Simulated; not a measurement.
# Ag4Er2Mg2S8, a composed functional: a self-consistent calculation at fixed positions

Program: an electronic-structure code (development build), plane waves with its own PAW datasets. The cell is a known structure type with other elements put in, at an estimated volume. It was generated, and needn't be a real material.

## Input

Lengths are in Å, energies in eV and positions fractional. Keys for the starting density, mixing and convergence are left out.

```yaml
crystal:
  lattice:
    - [8.006934, 0.0, 0.0]
    - [0.0, 6.826486, 0.0]
    - [0.0, 0.0, 6.541696]
  atoms:
    - { symbol: Ag, position: [0.25258, 0.17753, 0.4935] }
    - { symbol: Ag, position: [0.24742, 0.82247, 0.9935] }
    - { symbol: Ag, position: [0.74742, 0.17753, 0.4935] }
    - { symbol: Ag, position: [0.75258, 0.82247, 0.9935] }
    - { symbol: Er, position: [0.0, 0.3227, 0.0001] }
    - { symbol: Er, position: [0.5, 0.6773, 0.5001] }
    - { symbol: Mg, position: [0.0, 0.6544, 0.5008] }
    - { symbol: Mg, position: [0.5, 0.3456, 0.0008] }
    - { symbol: S, position: [0.2286, 0.1643, 0.121] }
    - { symbol: S, position: [0.2714, 0.8357, 0.621] }
    - { symbol: S, position: [0.7714, 0.1643, 0.121] }
    - { symbol: S, position: [0.7286, 0.8357, 0.621] }
    - { symbol: S, position: [0.0, 0.3083, 0.6574] }
    - { symbol: S, position: [0.5, 0.6917, 0.1574] }
    - { symbol: S, position: [0.0, 0.6368, 0.1078] }
    - { symbol: S, position: [0.5, 0.3632, 0.6078] }
kpoints:
  mp_grid: { grid: [3, 3, 3], shift: [0.5, 0.0, 0.0] }
magnetization:
  spin_polarized: false
scf:
  occupations: { method: fermi_dirac }
  lower_state_search: "off"
hamiltonian:
  pseudopotentials: { kind: paw }
  xc: { exchange: { rpbe: 0.19, b88: 0.81 }, correlation: pbe }
basis:
  ecutwfc: 420
```

## Result

- Free energy: -65759.1916 eV per cell, -4109.9495 eV per atom (its zero depends on the PAW datasets)
- Energy extrapolated to zero smearing: -65758.5447 eV per cell
- Valence electrons: 188
- k-points at the start of the run: 8
- Spin: not polarised

Electrons near each atom are the smooth valence density's integral over a sphere (radii in Å: Ag 1.40, Er 1.40, Mg 1.40, S 1.32). The spheres may overlap, only waves up to 11 Å⁻¹ are summed, and the values aren't ionic charges.

| Atom | Electrons |
|---|---|
| Ag 1 | 18.13 |
| Ag 2 | 18.13 |
| Ag 3 | 18.13 |
| Ag 4 | 18.13 |
| Er 5 | 20.85 |
| Er 6 | 20.85 |
| Mg 7 | 8.80 |
| Mg 8 | 8.80 |
| S 9 | 5.56 |
| S 10 | 5.56 |
| S 11 | 5.56 |
| S 12 | 5.56 |
| S 13 | 5.59 |
| S 14 | 5.59 |
| S 15 | 5.58 |
| S 16 | 5.58 |

Long-wave Fourier components of the smooth valence density, as its integral over the cell times exp(-iG·r), in electrons:

| h k l | d, Å | Re | Im |
|---|---|---|---|
| 0 1 0 | 6.827 | 2.98 | 0.00 |
| 1 1 0 | 5.195 | 0.00 | -22.3 |
| 1 -1 0 | 5.195 | 0.00 | 22.3 |
| 1 0 1 | 5.066 | 25.1 | 0.33 |
| 1 0 -1 | 5.066 | 25.1 | -0.33 |
| 0 1 1 | 4.723 | -1.79 | 9.48 |
| 0 1 -1 | 4.723 | 1.79 | 9.48 |
| 1 1 1 | 4.068 | -7.42 | 0.11 |
| 1 1 -1 | 4.068 | -7.42 | -0.11 |
| 1 -1 1 | 4.068 | -7.42 | 0.11 |
| 1 -1 -1 | 4.068 | -7.42 | -0.11 |
| 2 0 0 | 4.003 | -9.18 | 0.00 |
| 2 1 0 | 3.453 | -59.8 | 0.00 |
| 2 -1 0 | 3.453 | -59.8 | 0.00 |

This state isn't known to be the ground state.
